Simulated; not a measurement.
# Mn8As8Zn4, PBE: a self-consistent calculation at fixed positions

Program: an electronic-structure code (development build), plane waves with its own PAW datasets. The cell is a crystal's, with a point defect. It was generated, and needn't be a real material.

## Input

Lengths are in Å, energies in eV and positions fractional. Keys for the starting density, mixing and convergence are left out.

```yaml
crystal:
  lattice:
    - [6.0727, 3.372187, 0.022494]
    - [-4.203362, 7.01266, 0.141025]
    - [4.048696, 0.041247, 6.770677]
  atoms:
    - { symbol: Mn, position: [0.495888, 0.071064, 0.35882] }
    - { symbol: Mn, position: [0.466055, 0.589305, 0.373029] }
    - { symbol: Mn, position: [4.1e-05, 0.348091, 0.339936] }
    - { symbol: Mn, position: [0.996081, 0.84828, 0.344983] }
    - { symbol: Mn, position: [0.001065, 0.148651, 0.626633] }
    - { symbol: Mn, position: [0.040976, 0.664213, 0.62433] }
    - { symbol: Mn, position: [0.51246, 0.400249, 0.625391] }
    - { symbol: Mn, position: [0.537317, 0.909724, 0.633265] }
    - { symbol: As, position: [0.269223, 0.233971, 0.769576] }
    - { symbol: As, position: [0.34761, 0.697997, 0.769588] }
    - { symbol: As, position: [0.791696, 0.446641, 0.79994] }
    - { symbol: As, position: [0.796066, 0.963291, 0.804654] }
    - { symbol: As, position: [0.220463, 0.064688, 0.242315] }
    - { symbol: Zn, position: [0.20522, 0.566112, 0.241736] }
    - { symbol: As, position: [0.662525, 0.325175, 0.257535] }
    - { symbol: As, position: [0.712613, 0.778351, 0.236419] }
    - { symbol: Zn, position: [0.984097, 0.997978, 0.995478] }
    - { symbol: Zn, position: [0.981721, 0.527431, 0.002295] }
    - { symbol: As, position: [0.499882, 0.275493, 0.006511] }
    - { symbol: Zn, position: [0.509472, 0.778635, 0.976672] }
kpoints:
  mp_grid: { grid: [3, 3, 3], shift: [0.0, 0.0, 0.5] }
magnetization:
  spin_polarized: false
scf:
  occupations: { method: fermi_dirac }
  lower_state_search: "off"
hamiltonian:
  pseudopotentials: { kind: paw }
  xc: pbe
basis:
  ecutwfc: 420
```

## Result

- Free energy: -83301.3646 eV per cell, -4165.0682 eV per atom (its zero depends on the PAW datasets)
- Energy extrapolated to zero smearing: -83300.6898 eV per cell
- Valence electrons: 288
- k-points at the start of the run: 14
- Spin: not polarised

Electrons near each atom are the smooth valence density's integral over a sphere (radii in Å: Mn 1.40, As 1.40, Zn 1.40). The spheres may overlap, only waves up to 11 Å⁻¹ are summed, and the values aren't ionic charges.

| Atom | Electrons |
|---|---|
| Mn 1 | 14.27 |
| Mn 2 | 14.50 |
| Mn 3 | 14.13 |
| Mn 4 | 14.28 |
| Mn 5 | 14.36 |
| Mn 6 | 14.10 |
| Mn 7 | 14.49 |
| Mn 8 | 14.23 |
| As 9 | 14.10 |
| As 10 | 14.20 |
| As 11 | 14.06 |
| As 12 | 14.21 |
| As 13 | 14.15 |
| Zn 14 | 11.45 |
| As 15 | 14.21 |
| As 16 | 14.20 |
| Zn 17 | 11.01 |
| Zn 18 | 11.11 |
| As 19 | 13.77 |
| Zn 20 | 11.17 |

Long-wave Fourier components of the smooth valence density, as its integral over the cell times exp(-iG·r), in electrons:

| h k l | d, Å | Re | Im |
|---|---|---|---|
| 0 1 0 | 7.896 | -1.68 | -0.92 |
| 0 0 1 | 6.792 | -11.7 | -1.82 |
| 1 0 1 | 6.200 | -0.69 | 7.66 |
| 1 0 0 | 6.164 | -9.06 | 3.08 |
| 0 1 -1 | 5.965 | -0.34 | -0.87 |
| 1 -1 1 | 5.259 | -14.6 | -5.49 |
| 1 1 0 | 5.087 | 2.23 | 4.59 |
| 1 -1 0 | 4.659 | 7.96 | 1.01 |
| 0 1 1 | 4.597 | 0.57 | -0.75 |
| 1 1 1 | 4.566 | -3.62 | 4.78 |
| 0 2 0 | 3.948 | -1.41 | 7.71 |
| 0 2 -1 | 3.875 | 0.56 | 9.60 |
| 1 0 2 | 3.805 | -7.15 | 2.74 |
| 1 -1 2 | 3.791 | -9.89 | -6.14 |

This state isn't known to be the ground state.
